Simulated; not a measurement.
# F6KVCs2, r2SCAN: a self-consistent calculation at fixed positions

Program: an electronic-structure code (development build), plane waves with its own PAW datasets. The cell is strained, with displaced atoms. It was generated, and needn't be a real material.

## Input

Lengths are in Å, energies in eV and positions fractional. Keys for the starting density, mixing and convergence are left out.

```yaml
crystal:
  lattice:
    - [-0.00095, 4.617648, 4.600682]
    - [4.586926, -0.025117, 4.624849]
    - [4.579062, 4.633951, -0.017253]
  atoms:
    - { symbol: F, position: [0.795602, 0.254175, 0.185637] }
    - { symbol: F, position: [0.211457, 0.749173, 0.261865] }
    - { symbol: F, position: [0.212016, 0.812235, 0.771569] }
    - { symbol: F, position: [0.821466, 0.206605, 0.756761] }
    - { symbol: F, position: [0.217292, 0.217332, 0.784796] }
    - { symbol: F, position: [0.743926, 0.821223, 0.232219] }
    - { symbol: K, position: [0.514452, 0.525587, 0.507189] }
    - { symbol: V, position: [0.003029, 0.985405, 0.032014] }
    - { symbol: Cs, position: [0.244655, 0.279346, 0.237482] }
    - { symbol: Cs, position: [0.764904, 0.756221, 0.716037] }
kpoints:
  mp_grid: { grid: [4, 4, 4], shift: [0.5, 0.5, 0.5] }
magnetization:
  spin_polarized: false
scf:
  occupations: { method: fermi_dirac }
  lower_state_search: "off"
hamiltonian:
  pseudopotentials: { kind: paw }
  xc: r2scan
basis:
  ecutwfc: 500
```

## Result

- Free energy: -20702.3448 eV per cell, -2070.2345 eV per atom (its zero depends on the PAW datasets)
- Energy extrapolated to zero smearing: -20702.1584 eV per cell
- Valence electrons: 82
- k-points at the start of the run: 32
- Spin: not polarised

Electrons near each atom are the smooth valence density's integral over a sphere (radii in Å: F 0.96, K 1.40, V 1.40, Cs 1.40). The spheres may overlap, only waves up to 11 Å⁻¹ are summed, and the values aren't ionic charges.

| Atom | Electrons |
|---|---|
| F 1 | 6.72 |
| F 2 | 6.72 |
| F 3 | 6.72 |
| F 4 | 6.70 |
| F 5 | 6.70 |
| F 6 | 6.73 |
| K 7 | 7.88 |
| V 8 | 12.28 |
| Cs 9 | 6.68 |
| Cs 10 | 6.68 |

Long-wave Fourier components of the smooth valence density, as its integral over the cell times exp(-iG·r), in electrons:

| h k l | d, Å | Re | Im |
|---|---|---|---|
| 0 1 0 | 5.350 | 11.1 | 1.37 |
| 0 0 1 | 5.338 | 8.01 | -1.45 |
| 1 0 0 | 5.313 | 13.4 | 0.00 |
| 1 1 1 | 5.311 | 13.0 | 0.25 |
| 1 0 1 | 4.638 | 19.4 | -0.10 |
| 1 1 0 | 4.621 | 19.3 | -1.95 |
| 0 1 1 | 4.583 | 19.7 | -3.16 |
| 0 1 -1 | 3.288 | 9.92 | -5.42 |
| 1 -1 0 | 3.263 | 11.6 | 3.26 |
| 2 1 1 | 3.259 | 11.2 | -4.40 |
| 1 1 2 | 3.257 | 9.82 | -4.24 |
| 1 2 1 | 3.257 | 12.0 | 2.82 |
| 1 0 -1 | 3.252 | 10.6 | -0.78 |
| 1 -1 1 | 2.802 | 4.36 | 0.33 |

This state isn't known to be the ground state.
